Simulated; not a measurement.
# HoCo3B2, PBE: a self-consistent calculation at fixed positions

Program: an electronic-structure code (development build), plane waves with its own PAW datasets. The cell is strained, with displaced atoms. It was generated, and needn't be a real material.

## Input

Lengths are in Å, energies in eV and positions fractional. Keys for the starting density, mixing and convergence are left out.

```yaml
crystal:
  lattice:
    - [4.95008, 0.08131, 0.232288]
    - [-2.404623, 4.363609, -0.150479]
    - [0.139938, -0.023884, 2.922517]
  atoms:
    - { symbol: Ho, position: [0.978388, 0.991891, 0.085396] }
    - { symbol: Co, position: [0.502579, 0.998778, 0.481498] }
    - { symbol: Co, position: [0.498826, 0.522017, 0.502025] }
    - { symbol: Co, position: [0.996776, 0.476162, 0.496462] }
    - { symbol: B, position: [0.347479, 0.670405, 0.988166] }
    - { symbol: B, position: [0.637113, 0.32704, 0.994852] }
kpoints:
  mp_grid: { grid: [4, 4, 6], shift: [0.0, 0.5, 0.0] }
magnetization:
  spin_polarized: false
scf:
  occupations: { method: fermi_dirac }
  lower_state_search: "off"
hamiltonian:
  pseudopotentials: { kind: paw }
  xc: pbe
basis:
  ecutwfc: 420
```

## Result

- Free energy: -27008.9731 eV per cell, -4501.4955 eV per atom (its zero depends on the PAW datasets)
- Energy extrapolated to zero smearing: -27008.6094 eV per cell
- Valence electrons: 78
- k-points at the start of the run: 48
- Spin: not polarised

Electrons near each atom are the smooth valence density's integral over a sphere (radii in Å: Ho 1.40, Co 1.39, B 1.15). The spheres may overlap, only waves up to 11 Å⁻¹ are summed, and the values aren't ionic charges.

| Atom | Electrons |
|---|---|
| Ho 1 | 19.29 |
| Co 2 | 17.50 |
| Co 3 | 17.74 |
| Co 4 | 17.30 |
| B 5 | 3.29 |
| B 6 | 3.07 |

Long-wave Fourier components of the smooth valence density, as its integral over the cell times exp(-iG·r), in electrons:

| h k l | d, Å | Re | Im |
|---|---|---|---|
| 0 1 0 | 4.402 | 0.37 | 0.79 |
| 1 0 0 | 4.365 | -0.67 | 2.56 |
| 1 -1 0 | 4.242 | 0.24 | 5.68 |
| 0 0 1 | 2.912 | -23.1 | -8.24 |
| 1 1 0 | 2.560 | 2.27 | -1.01 |
| 1 0 1 | 2.511 | 21.1 | -4.17 |
| 1 -1 1 | 2.509 | 21.1 | -6.93 |
| 1 -2 0 | 2.485 | 2.25 | -5.48 |
| 2 -1 0 | 2.466 | 2.02 | 1.73 |
| 0 1 -1 | 2.450 | 19.9 | 7.73 |
| 0 1 1 | 2.409 | 20.0 | -6.53 |
| 1 0 -1 | 2.343 | 18.4 | 5.71 |
| 1 -1 -1 | 2.306 | 18.9 | 1.54 |
| 0 2 0 | 2.201 | 39.7 | 1.39 |

This state isn't known to be the ground state.
